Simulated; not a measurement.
# Sc6RuI2, PBEsol: a self-consistent calculation at fixed positions

Program: an electronic-structure code (development build), plane waves with its own PAW datasets. The cell is a known structure type with other elements put in, then strained and with its atoms displaced. It was generated, and needn't be a real material.

## Input

Lengths are in Å, energies in eV and positions fractional. Keys for the starting density, mixing and convergence are left out.

```yaml
crystal:
  lattice:
    - [4.075913, 7.002687, 0.133525]
    - [-3.931675, 6.919411, 0.25541]
    - [-0.060609, 0.111662, 3.915296]
  atoms:
    - { symbol: Sc, position: [0.266764, 0.753319, 0.029321] }
    - { symbol: Sc, position: [0.765334, 0.003973, 0.014001] }
    - { symbol: Sc, position: [0.99917, 0.249029, 0.967266] }
    - { symbol: Sc, position: [0.60305, 0.387365, 0.465826] }
    - { symbol: Sc, position: [0.394236, 0.008712, 0.501614] }
    - { symbol: Sc, position: [0.986476, 0.618806, 0.500567] }
    - { symbol: Ru, position: [0.972352, 0.003518, 0.538332] }
    - { symbol: I, position: [0.303238, 0.35768, 0.981351] }
    - { symbol: I, position: [0.66588, 0.666282, 0.979631] }
kpoints:
  mp_grid: { grid: [3, 3, 5], shift: [0.0, 0.5, 0.0] }
magnetization:
  spin_polarized: false
scf:
  occupations: { method: fermi_dirac }
  lower_state_search: "off"
hamiltonian:
  pseudopotentials: { kind: paw }
  xc: pbesol
basis:
  ecutwfc: 420
```

## Result

- Free energy: -33352.2588 eV per cell, -3705.8065 eV per atom (its zero depends on the PAW datasets)
- Energy extrapolated to zero smearing: -33352.1042 eV per cell
- Valence electrons: 116
- k-points at the start of the run: 23
- Spin: not polarised

Electrons near each atom are the smooth valence density's integral over a sphere (radii in Å: Sc 1.40, Ru 1.40, I 1.40). The spheres may overlap, only waves up to 11 Å⁻¹ are summed, and the values aren't ionic charges.

| Atom | Electrons |
|---|---|
| Sc 1 | 9.48 |
| Sc 2 | 9.68 |
| Sc 3 | 9.51 |
| Sc 4 | 9.44 |
| Sc 5 | 9.41 |
| Sc 6 | 9.47 |
| Ru 7 | 15.11 |
| I 8 | 15.15 |
| I 9 | 15.15 |

Long-wave Fourier components of the smooth valence density, as its integral over the cell times exp(-iG·r), in electrons:

| h k l | d, Å | Re | Im |
|---|---|---|---|
| 1 0 0 | 7.003 | 5.76 | 2.04 |
| 1 1 0 | 6.951 | 3.99 | 1.55 |
| 0 1 0 | 6.871 | 2.74 | 0.47 |
| 2 1 0 | 4.049 | 15.7 | 9.18 |
| 1 -1 0 | 4.002 | 19.0 | 4.29 |
| 1 2 0 | 3.973 | 19.8 | -1.64 |
| 0 0 1 | 3.909 | 12.4 | 3.81 |
| 2 0 0 | 3.502 | -0.45 | 5.18 |
| 1 1 1 | 3.493 | -7.93 | -5.14 |
| 0 1 1 | 3.481 | -11.1 | 2.74 |
| 2 2 0 | 3.476 | 3.69 | 3.25 |
| 0 2 0 | 3.435 | 4.32 | -0.26 |
| 1 0 1 | 3.415 | -8.93 | 1.07 |
| 1 0 -1 | 3.412 | -8.59 | -7.09 |

This state isn't known to be the ground state.
